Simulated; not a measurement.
# Ca3Al7Cu2, PBE: a self-consistent calculation at fixed positions

Program: an electronic-structure code (development build), plane waves with its own PAW datasets. The cell is disordered. It was generated, and needn't be a real material.

## Input

Lengths are in Å, energies in eV and positions fractional. Keys for the starting density, mixing and convergence are left out.

```yaml
crystal:
  lattice:
    - [6.400941, 0.554545, -0.116357]
    - [0.673487, 7.378923, 0.028611]
    - [1.137411, -0.17114, 5.164405]
  atoms:
    - { symbol: Ca, position: [0.039133, 0.32848, 0.669624] }
    - { symbol: Ca, position: [0.47138, 0.444123, 0.886796] }
    - { symbol: Al, position: [0.798744, 0.96101, 0.311444] }
    - { symbol: Al, position: [0.704647, 0.696547, 0.077064] }
    - { symbol: Al, position: [0.450154, 0.143948, 0.22934] }
    - { symbol: Al, position: [0.139966, 0.800548, 0.013039] }
    - { symbol: Al, position: [0.03912, 0.502524, 0.185325] }
    - { symbol: Al, position: [0.075871, 0.155687, 0.14641] }
    - { symbol: Al, position: [0.686752, 0.067237, 0.782776] }
    - { symbol: Ca, position: [0.318306, 0.74145, 0.470755] }
    - { symbol: Cu, position: [0.759436, 0.671886, 0.576841] }
    - { symbol: Cu, position: [0.703413, 0.353495, 0.351181] }
kpoints:
  mp_grid: { grid: [3, 3, 4], shift: [0.5, 0.0, 0.0] }
magnetization:
  spin_polarized: false
scf:
  occupations: { method: fermi_dirac }
  lower_state_search: "off"
hamiltonian:
  pseudopotentials: { kind: paw }
  xc: pbe
basis:
  ecutwfc: 420
```

## Result

- Free energy: -22461.3902 eV per cell, -1871.7825 eV per atom (its zero depends on the PAW datasets)
- Energy extrapolated to zero smearing: -22461.2946 eV per cell
- Valence electrons: 89
- k-points at the start of the run: 19
- Spin: not polarised

Electrons near each atom are the smooth valence density's integral over a sphere (radii in Å: Ca 1.40, Al 1.40, Cu 1.40). The spheres may overlap, only waves up to 11 Å⁻¹ are summed, and the values aren't ionic charges.

| Atom | Electrons |
|---|---|
| Ca 1 | 8.58 |
| Ca 2 | 8.65 |
| Al 3 | 2.35 |
| Al 4 | 2.17 |
| Al 5 | 2.18 |
| Al 6 | 2.16 |
| Al 7 | 2.33 |
| Al 8 | 2.29 |
| Al 9 | 1.98 |
| Ca 10 | 8.53 |
| Cu 11 | 18.50 |
| Cu 12 | 18.49 |

Long-wave Fourier components of the smooth valence density, as its integral over the cell times exp(-iG·r), in electrons:

| h k l | d, Å | Re | Im |
|---|---|---|---|
| 0 1 0 | 7.286 | -27.6 | -0.15 |
| 1 0 0 | 6.199 | -5.21 | 25.7 |
| 1 1 0 | 5.212 | 6.69 | -15.2 |
| 0 0 1 | 5.186 | -25.9 | -1.06 |
| 1 0 1 | 4.434 | 2.96 | -14.1 |
| 1 -1 0 | 4.348 | 3.09 | -12.4 |
| 0 1 -1 | 4.317 | 18.9 | -6.65 |
| 0 1 1 | 4.139 | 0.20 | -12.2 |
| 1 1 1 | 3.952 | 4.23 | -2.08 |
| 0 2 0 | 3.643 | -17.7 | 8.73 |
| 1 -1 1 | 3.642 | -5.91 | 23.6 |
| 1 0 -1 | 3.638 | -7.72 | -22.5 |
| 1 1 -1 | 3.451 | 3.98 | 33.0 |
| 1 2 0 | 3.424 | -3.87 | -8.59 |

This state isn't known to be the ground state.
